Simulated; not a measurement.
# Sc2Sb2, PBEsol with spin-orbit coupling: a self-consistent calculation at fixed positions

Program: an electronic-structure code (development build), plane waves with its own PAW datasets. The cell is strained, with displaced atoms. It was generated, and needn't be a real material.

## Input

Lengths are in Å, energies in eV and positions fractional. Keys for the starting density, mixing and convergence are left out.

```yaml
crystal:
  lattice:
    - [-5.617844, 2.948215, 2.904409]
    - [2.858665, -0.028735, 3.032631]
    - [2.821025, 2.963515, 0.008906]
  atoms:
    - { symbol: Sc, position: [0.000253, 0.991765, 0.995094] }
    - { symbol: Sc, position: [0.522688, 0.454853, 0.506211] }
    - { symbol: Sb, position: [0.250065, 0.796918, 0.732319] }
    - { symbol: Sb, position: [0.753766, 0.292308, 0.221946] }
kpoints:
  mp_grid: { grid: [3, 5, 5], shift: [0.0, 0.5, 0.5] }
magnetization:
  noncollinear: true
  spin_orbit: true
scf:
  occupations: { method: fermi_dirac, width: 0.0158 }
hamiltonian:
  pseudopotentials: { kind: paw_fr }
  xc: pbesol
basis:
  ecutwfc: 420
```

## Result

- Free energy: -17047.0241 eV per cell, -4261.7560 eV per atom (its zero depends on the PAW datasets)
- Energy extrapolated to zero smearing: -17047.0238 eV per cell
- Valence electrons: 52
- k-points at the start of the run: 38
- Spin: spinor wavefunctions, with every site's spin moment under 0.01 μB

Electrons near each atom are the smooth valence density's integral over a sphere (radii in Å: Sc 1.40, Sb 1.40). The spheres may overlap, only waves up to 11 Å⁻¹ are summed, and the values aren't ionic charges.

| Atom | Electrons |
|---|---|
| Sc 1 | 9.53 |
| Sc 2 | 9.57 |
| Sb 3 | 13.31 |
| Sb 4 | 13.41 |

Long-wave Fourier components of the smooth valence density, as the integral over the cell of the density times exp(-iG·r), in electrons:

| h k l | d, Å | Re | Im |
|---|---|---|---|
| 1 0 0 | 6.674 | 0.40 | 1.32 |
| 0 1 0 | 3.633 | 0.57 | -1.78 |
| 0 0 1 | 3.571 | 0.66 | 0.59 |
| 1 -1 -1 | 3.453 | -0.66 | 1.92 |
| 1 -1 0 | 3.428 | -5.80 | -8.60 |
| 0 1 1 | 3.385 | -5.84 | 4.97 |
| 1 0 -1 | 3.368 | -5.58 | 2.11 |
| 2 0 0 | 3.337 | -6.02 | -1.50 |
| 1 1 0 | 2.997 | 29.5 | -3.92 |
| 1 0 1 | 2.966 | 29.8 | 1.37 |
| 2 -1 -1 | 2.824 | 27.6 | -1.59 |
| 1 1 1 | 2.716 | 0.59 | -0.23 |
| 2 -1 0 | 2.679 | 0.30 | 2.61 |
| 2 0 -1 | 2.647 | -0.70 | 1.31 |

This state isn't known to be the ground state.
